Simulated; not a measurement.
# Gd4Si4, PBE: a self-consistent calculation at fixed positions

Program: an electronic-structure code (development build), plane waves with its own PAW datasets. The cell matches entry 9007791 of the Crystallography Open Database, at 1.012 times its volume per atom.

## Input

Lengths are in Å, energies in eV and positions fractional. Keys for the starting density, mixing and convergence are left out.

```yaml
crystal:
  lattice:
    - [8.0054983, 0.0, 0.0]
    - [0.0, 3.87372538, 0.0]
    - [0.0, 0.0, 5.77644948]
  atoms:
    - { symbol: Gd, position: [0.1791, 0.25, 0.3857] }
    - { symbol: Gd, position: [0.3209, 0.75, 0.8857] }
    - { symbol: Gd, position: [0.6791, 0.25, 0.1143] }
    - { symbol: Gd, position: [0.8209, 0.75, 0.6143] }
    - { symbol: Si, position: [0.5371, 0.25, 0.6269] }
    - { symbol: Si, position: [0.9629, 0.75, 0.1269] }
    - { symbol: Si, position: [0.0371, 0.25, 0.8731] }
    - { symbol: Si, position: [0.4629, 0.75, 0.3731] }
kpoints:
  mp_grid: { grid: [3, 5, 3], shift: [0.5, 0.0, 0.0] }
magnetization:
  spin_polarized: true
scf:
  occupations: { method: fermi_dirac, width: 0.0388 }
hamiltonian:
  pseudopotentials: { kind: paw }
  xc: pbe
basis:
  ecutwfc: 420
```

## Result

- Free energy: -39878.6009 eV per cell, -4984.8251 eV per atom (its zero depends on the PAW datasets)
- Energy extrapolated to zero smearing: -39878.5854 eV per cell
- Valence electrons: 88
- k-points at the start of the run: 12
- Spin: collinear
- Total spin moment of the cell: about 28.8 μB

Electrons near each atom are the smooth valence density's integral over a sphere (radii in Å: Gd 1.40, Si 1.40). The spheres may overlap, only waves up to 11 Å⁻¹ are summed, and the values aren't ionic charges. The spin moments are the program's own, from other spheres that don't overlap.

| Atom | Electrons | Spin moment, μB |
|---|---|---|
| Gd 1 | 15.75 | 7.02 |
| Gd 2 | 15.75 | 7.02 |
| Gd 3 | 15.75 | 7.02 |
| Gd 4 | 15.75 | 7.02 |
| Si 5 | 3.42 | -0.04 |
| Si 6 | 3.42 | -0.04 |
| Si 7 | 3.42 | -0.04 |
| Si 8 | 3.42 | -0.04 |

Long-wave Fourier components of the smooth valence density, as its integral over the cell times exp(-iG·r), in electrons:

| h k l | d, Å | Re | Im |
|---|---|---|---|
| 1 0 1 | 4.684 | -11.5 | 0.00 |
| 1 0 -1 | 4.684 | -11.5 | 0.00 |
| 2 0 0 | 4.003 | -25.1 | 0.00 |
| 2 0 1 | 3.290 | -21.1 | 0.00 |
| 2 0 -1 | 3.290 | 21.1 | 0.00 |
| 0 1 1 | 3.217 | -25.1 | 0.00 |
| 0 1 -1 | 3.217 | 25.1 | 0.00 |
| 1 1 1 | 2.985 | 27.3 | 0.00 |
| 1 1 -1 | 2.985 | 27.3 | 0.00 |
| 1 -1 1 | 2.985 | -27.3 | 0.00 |
| 1 -1 -1 | 2.985 | -27.3 | 0.00 |
| 0 0 2 | 2.888 | 5.03 | 0.00 |
| 2 1 0 | 2.784 | -31.7 | 0.00 |
| 2 -1 0 | 2.784 | 31.7 | 0.00 |

This state isn't known to be the ground state.
